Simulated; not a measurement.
# Sr2F2Bi2S4, PBE: a self-consistent calculation at fixed positions

Program: an electronic-structure code (development build), plane waves with its own PAW datasets. The cell is a slab in vacuum. It was generated, and needn't be a real material.

## Input

Lengths are in Å, energies in eV and positions fractional. Keys for the starting density, mixing and convergence are left out.

```yaml
crystal:
  lattice:
    - [4.018074, 0.0, 0.0]
    - [0.242678, 14.731205, 0.0]
    - [0.0, 0.0, 12.099034]
  atoms:
    - { symbol: Sr, position: [0.198817, 0.036371, 0.289546] }
    - { symbol: Sr, position: [0.741979, 0.880861, 0.054776] }
    - { symbol: F, position: [0.24313, 0.975409, 0.080373] }
    - { symbol: F, position: [0.730092, 0.93833, 0.251446] }
    - { symbol: Bi, position: [0.230379, 0.597327, 0.113302] }
    - { symbol: Bi, position: [0.717551, 0.323458, 0.204243] }
    - { symbol: S, position: [0.248148, 0.370654, 0.043005] }
    - { symbol: S, position: [0.746268, 0.552508, 0.282128] }
    - { symbol: S, position: [0.264941, 0.765594, 0.183737] }
    - { symbol: S, position: [0.741234, 0.154, 0.144919] }
kpoints:
  mp_grid: { grid: [5, 2, 1], shift: [0.0, 0.5, 0.0] }
magnetization:
  spin_polarized: false
scf:
  occupations: { method: fermi_dirac }
  lower_state_search: "off"
hamiltonian:
  pseudopotentials: { kind: paw }
  xc: pbe
basis:
  ecutwfc: 420
```

## Result

- Free energy: -37113.0368 eV per cell, -3711.3037 eV per atom (its zero depends on the PAW datasets)
- Energy extrapolated to zero smearing: -37113.0317 eV per cell
- Valence electrons: 88
- k-points at the start of the run: 5
- Spin: not polarised

Electrons near each atom are the smooth valence density's integral over a sphere (radii in Å: Sr 1.40, F 0.96, Bi 1.40, S 1.32). The spheres may overlap, only waves up to 11 Å⁻¹ are summed, and the values aren't ionic charges.

| Atom | Electrons |
|---|---|
| Sr 1 | 7.96 |
| Sr 2 | 8.00 |
| F 3 | 6.68 |
| F 4 | 6.68 |
| Bi 5 | 12.59 |
| Bi 6 | 12.61 |
| S 7 | 5.03 |
| S 8 | 4.99 |
| S 9 | 5.18 |
| S 10 | 5.17 |

Long-wave Fourier components of the smooth valence density, as the integral over the cell of the density times exp(-iG·r), in electrons:

| h k l | d, Å | Re | Im |
|---|---|---|---|
| 0 1 0 | 14.731 | 5.39 | 1.99 |
| 0 0 1 | 12.099 | 37.8 | -62.7 |
| 0 1 1 | 9.350 | -1.54 | 0.40 |
| 0 1 -1 | 9.350 | 0.44 | 8.33 |
| 0 2 0 | 7.366 | 12.6 | 7.62 |
| 0 2 1 | 6.292 | 3.73 | -1.50 |
| 0 2 -1 | 6.292 | -1.03 | 15.0 |
| 0 0 2 | 6.050 | -17.7 | -35.4 |
| 0 1 2 | 5.596 | 1.64 | 10.5 |
| 0 1 -2 | 5.596 | -4.83 | 3.02 |
| 0 3 0 | 4.910 | 18.5 | 18.1 |
| 0 2 2 | 4.675 | 1.53 | 5.66 |
| 0 2 -2 | 4.675 | -2.19 | -1.29 |
| 0 3 1 | 4.550 | 17.2 | -3.80 |

This state isn't known to be the ground state.
